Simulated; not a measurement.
# Mn4Si4, r2SCAN: a self-consistent calculation at fixed positions

Program: an electronic-structure code (development build), plane waves with its own PAW datasets. The cell is strained, with displaced atoms. It was generated, and needn't be a real material.

## Input

Lengths are in Å, energies in eV and positions fractional. Keys for the starting density, mixing and convergence are left out.

```yaml
crystal:
  lattice:
    - [4.614948, -0.016244, 0.008319]
    - [-0.016244, 4.709138, 0.071277]
    - [0.008319, 0.071277, 4.670318]
  atoms:
    - { symbol: Mn, position: [0.115596, 0.159207, 0.115416] }
    - { symbol: Mn, position: [0.387987, 0.873944, 0.610149] }
    - { symbol: Mn, position: [0.602885, 0.378384, 0.90155] }
    - { symbol: Mn, position: [0.861181, 0.621468, 0.403927] }
    - { symbol: Si, position: [0.864986, 0.88487, 0.809658] }
    - { symbol: Si, position: [0.686854, 0.171127, 0.310185] }
    - { symbol: Si, position: [0.310622, 0.59753, 0.126905] }
    - { symbol: Si, position: [0.164167, 0.326511, 0.665811] }
kpoints:
  mp_grid: { grid: [4, 4, 4], shift: [0.0, 0.5, 0.0] }
magnetization:
  spin_polarized: false
scf:
  occupations: { method: gaussian, width: 0.0243 }
  lower_state_search: "off"
hamiltonian:
  pseudopotentials: { kind: paw }
  xc: r2scan
basis:
  ecutwfc: 500
```

## Result

- Free energy: -18170.6304 eV per cell, -2271.3288 eV per atom (its zero depends on the PAW datasets)
- Energy extrapolated to zero smearing: -18170.6288 eV per cell
- Valence electrons: 76
- k-points at the start of the run: 32
- Spin: not polarised

Electrons near each atom are the smooth valence density's integral over a sphere (radii in Å: Mn 1.40, Si 1.40). The spheres may overlap, only waves up to 11 Å⁻¹ are summed, and the values aren't ionic charges.

| Atom | Electrons |
|---|---|
| Mn 1 | 15.28 |
| Mn 2 | 14.81 |
| Mn 3 | 15.28 |
| Mn 4 | 14.96 |
| Si 5 | 3.73 |
| Si 6 | 4.02 |
| Si 7 | 4.03 |
| Si 8 | 3.92 |

Long-wave Fourier components of the smooth valence density, as its integral over the cell times exp(-iG·r), in electrons:

| h k l | d, Å | Re | Im |
|---|---|---|---|
| 0 1 0 | 4.707 | -2.76 | -3.02 |
| 0 0 1 | 4.669 | 0.12 | 0.16 |
| 1 0 0 | 4.615 | -1.21 | 0.47 |
| 0 1 1 | 3.366 | -4.69 | -22.4 |
| 1 -1 0 | 3.307 | 2.55 | -15.2 |
| 1 0 1 | 3.288 | 0.39 | -19.7 |
| 1 1 0 | 3.284 | -1.93 | -18.7 |
| 1 0 -1 | 3.276 | -1.61 | 15.7 |
| 0 1 -1 | 3.266 | 1.02 | -25.1 |
| 1 -1 -1 | 2.723 | 14.4 | 11.7 |
| 1 1 1 | 2.717 | 14.9 | 12.5 |
| 1 -1 1 | 2.675 | 16.7 | -8.15 |
| 1 1 -1 | 2.656 | 17.1 | -7.55 |
| 0 2 0 | 2.354 | -3.14 | 0.87 |

This state isn't known to be the ground state.
